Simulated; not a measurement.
# Tb2As2, PBE: a self-consistent calculation at fixed positions

Program: an electronic-structure code (development build), plane waves with its own PAW datasets. The cell matches entry 9008733 of the Crystallography Open Database, at 1.018 times its volume per atom.

## Input

Lengths are in Å, energies in eV and positions fractional. Keys for the starting density, mixing and convergence are left out.

```yaml
crystal:
  lattice:
    - [2.9304982, 2.9304982, 5.86099639]
    - [-2.9304982, 2.9304982, 0.0]
    - [2.9304982, 2.9304982, 0.0]
  atoms:
    - { symbol: Tb, position: [0.0, 0.0, 0.0], spin: 6.0 }
    - { symbol: Tb, position: [0.5, 0.5, 0.0], spin: -6.0 }
    - { symbol: As, position: [0.0, 0.5, 0.5], spin: 0.0 }
    - { symbol: As, position: [0.5, 0.0, 0.5], spin: 0.0 }
kpoints:
  mp_grid: { grid: [3, 4, 5], shift: [0.5, 0.5, 0.5] }
magnetization:
  spin_polarized: true
scf:
  occupations: { method: methfessel_paxton, width: 0.078 }
hamiltonian:
  pseudopotentials: { kind: paw }
  xc: pbe
basis:
  ecutwfc: 420
```

## Result

- Free energy: -29605.7425 eV per cell, -7401.4356 eV per atom (its zero depends on the PAW datasets)
- Energy extrapolated to zero smearing: -29605.7438 eV per cell
- Valence electrons: 68
- k-points at the start of the run: 16
- Spin: collinear
- Total spin moment of the cell: about 0.0 μB

Electrons near each atom are the smooth valence density's integral over a sphere (radii in Å: Tb 1.40, As 1.40). The spheres may overlap, only waves up to 11 Å⁻¹ are summed, and the values aren't ionic charges. The spin moments are the program's own, from other spheres that don't overlap.

| Atom | Electrons | Spin moment, μB |
|---|---|---|
| Tb 1 | 16.73 | 5.87 |
| Tb 2 | 16.73 | -5.87 |
| As 3 | 14.24 | -0.01 |
| As 4 | 14.24 | 0.01 |

Long-wave Fourier components of the smooth valence density, as its integral over the cell times exp(-iG·r), in electrons:

| h k l | d, Å | Re | Im |
|---|---|---|---|
| 0 0 1 | 3.384 | 3.23 | 0.00 |
| 1 1 0 | 3.384 | 3.23 | 0.00 |
| 1 -1 0 | 3.384 | 3.23 | 0.00 |
| 2 0 1 | 3.384 | 3.23 | 0.00 |
| 1 1 1 | 2.930 | 42.5 | 0.00 |
| 1 -1 1 | 2.930 | 42.5 | 0.00 |
| 2 0 0 | 2.930 | 42.5 | 0.00 |
| 0 2 0 | 2.072 | 30.7 | 0.00 |
| 2 0 2 | 2.072 | 30.7 | 0.00 |
| 3 1 1 | 2.072 | 30.7 | 0.00 |
| 3 -1 1 | 2.072 | 30.7 | 0.00 |
| 1 1 -1 | 2.072 | 30.7 | 0.00 |
| 1 -1 -1 | 2.072 | 30.7 | 0.00 |
| 0 2 1 | 1.767 | 0.37 | 0.00 |

This state isn't known to be the ground state. An open f shell has many self-consistent states, and a run often ends in a higher one.
